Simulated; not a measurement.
# V3Sr, HSE06: a self-consistent calculation at fixed positions

Program: an electronic-structure code (development build), plane waves with its own PAW datasets. The cell is a known structure type with other elements put in, at an estimated volume. It was generated, and needn't be a real material.

## Input

Lengths are in Å, energies in eV and positions fractional. Keys for the starting density, mixing and convergence are left out.

```yaml
crystal:
  lattice:
    - [4.220755, 0.0, 0.0]
    - [0.0, 4.220755, 0.0]
    - [0.0, 0.0, 4.220755]
  atoms:
    - { symbol: V, position: [0.0, 0.5, 0.5], spin: 2.0 }
    - { symbol: V, position: [0.5, 0.0, 0.5], spin: 2.0 }
    - { symbol: V, position: [0.5, 0.5, 0.0], spin: 2.0 }
    - { symbol: Sr, position: [0.0, 0.0, 0.0] }
kpoints:
  mp_grid: { grid: [4, 4, 4], shift: [0, 0, 0] }
magnetization:
  spin_polarized: true
scf:
  occupations: { method: fermi_dirac, width: 0.0705 }
hamiltonian:
  pseudopotentials: { kind: paw }
  xc: hse06
basis:
  ecutwfc: 420
```

## Result

- Free energy: -12276.5493 eV per cell, -3069.1373 eV per atom (its zero depends on the PAW datasets)
- Energy extrapolated to zero smearing: -12276.5419 eV per cell
- Valence electrons: 49
- k-points at the start of the run: 10
- Spin: collinear
- Total spin moment of the cell: about 3.3 μB

Electrons near each atom are the smooth valence density's integral over a sphere (radii in Å: V 1.40, Sr 1.40). The spheres may overlap, only waves up to 11 Å⁻¹ are summed, and the values aren't ionic charges. The spin moments are the program's own, from other spheres that don't overlap.

| Atom | Electrons | Spin moment, μB |
|---|---|---|
| V 1 | 12.03 | -2.75 |
| V 2 | 12.02 | 2.76 |
| V 3 | 12.02 | 2.76 |
| Sr 4 | 8.42 | 0.06 |

Long-wave Fourier components of the smooth valence density, as its integral over the cell times exp(-iG·r), in electrons:

| h k l | d, Å | Re | Im |
|---|---|---|---|
| 0 0 1 | 4.221 | -3.71 | 0.00 |
| 0 1 0 | 4.221 | -3.71 | 0.00 |
| 1 0 0 | 4.221 | -3.63 | 0.00 |
| 0 1 1 | 2.985 | -3.77 | 0.00 |
| 0 1 -1 | 2.985 | -3.77 | 0.00 |
| 1 0 1 | 2.985 | -3.71 | 0.00 |
| 1 0 -1 | 2.985 | -3.71 | 0.00 |
| 1 1 0 | 2.985 | -3.71 | 0.00 |
| 1 -1 0 | 2.985 | -3.71 | 0.00 |
| 1 1 1 | 2.437 | 24.5 | 0.00 |
| 1 1 -1 | 2.437 | 24.5 | 0.00 |
| 1 -1 1 | 2.437 | 24.5 | 0.00 |
| 1 -1 -1 | 2.437 | 24.5 | 0.00 |
| 0 0 2 | 2.110 | 21.1 | 0.00 |

This state isn't known to be the ground state.
